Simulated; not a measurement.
# BiAgCs2I6, r2SCAN: a self-consistent calculation at fixed positions

Program: an electronic-structure code (development build), plane waves with its own PAW datasets. The cell is a known structure type with other elements put in, at an estimated volume. It was generated, and needn't be a real material.

## Input

Lengths are in Å, energies in eV and positions fractional. Keys for the starting density, mixing and convergence are left out.

```yaml
crystal:
  lattice:
    - [0.0, 5.912567, 5.912567]
    - [5.912567, 0.0, 5.912567]
    - [5.912567, 5.912567, 0.0]
  atoms:
    - { symbol: Bi, position: [0.0, 0.0, 0.0] }
    - { symbol: Ag, position: [0.5, 0.5, 0.5] }
    - { symbol: Cs, position: [0.75, 0.75, 0.75] }
    - { symbol: Cs, position: [0.25, 0.25, 0.25] }
    - { symbol: I, position: [0.7522, 0.7522, 0.2478] }
    - { symbol: I, position: [0.2478, 0.2478, 0.7522] }
    - { symbol: I, position: [0.2478, 0.7522, 0.7522] }
    - { symbol: I, position: [0.7522, 0.2478, 0.2478] }
    - { symbol: I, position: [0.7522, 0.2478, 0.7522] }
    - { symbol: I, position: [0.2478, 0.7522, 0.2478] }
kpoints:
  mp_grid: { grid: [3, 3, 3], shift: [0.0, 0.0, 0.0] }
magnetization:
  spin_polarized: false
scf:
  occupations: { method: fermi_dirac }
  lower_state_search: "off"
hamiltonian:
  pseudopotentials: { kind: paw }
  xc: r2scan
basis:
  ecutwfc: 500
```

## Result

- Free energy: -76564.6626 eV per cell, -7656.4663 eV per atom (its zero depends on the PAW datasets)
- Energy extrapolated to zero smearing: -76564.6625 eV per cell
- Valence electrons: 154
- k-points at the start of the run: 4
- Spin: not polarised

Electrons near each atom are the smooth valence density's integral over a sphere (radii in Å: Bi 1.40, Ag 1.40, Cs 1.40, I 1.40). The spheres may overlap, only waves up to 11 Å⁻¹ are summed, and the values aren't ionic charges.

| Atom | Electrons |
|---|---|
| Bi 1 | 12.74 |
| Ag 2 | 17.91 |
| Cs 3 | 6.66 |
| Cs 4 | 6.66 |
| I 5 | 15.13 |
| I 6 | 15.13 |
| I 7 | 15.13 |
| I 8 | 15.13 |
| I 9 | 15.13 |
| I 10 | 15.13 |

Long-wave Fourier components of the smooth valence density, as its integral over the cell times exp(-iG·r), in electrons:

| h k l | d, Å | Re | Im |
|---|---|---|---|
| 0 0 1 | 6.827 | -3.27 | 0.00 |
| 0 1 0 | 6.827 | -3.27 | 0.00 |
| 1 0 0 | 6.827 | -3.27 | 0.00 |
| 1 1 1 | 6.827 | -3.27 | 0.00 |
| 0 1 1 | 5.913 | 45.4 | 0.00 |
| 1 0 1 | 5.913 | 45.4 | 0.00 |
| 1 1 0 | 5.913 | 45.4 | 0.00 |
| 0 1 -1 | 4.181 | 9.54 | 0.00 |
| 1 0 -1 | 4.181 | 9.54 | 0.00 |
| 1 1 2 | 4.181 | 9.54 | 0.00 |
| 1 2 1 | 4.181 | 9.54 | 0.00 |
| 1 -1 0 | 4.181 | 9.54 | 0.00 |
| 2 1 1 | 4.181 | 9.54 | 0.00 |
| 0 1 2 | 3.565 | -5.22 | 0.00 |

This state isn't known to be the ground state.
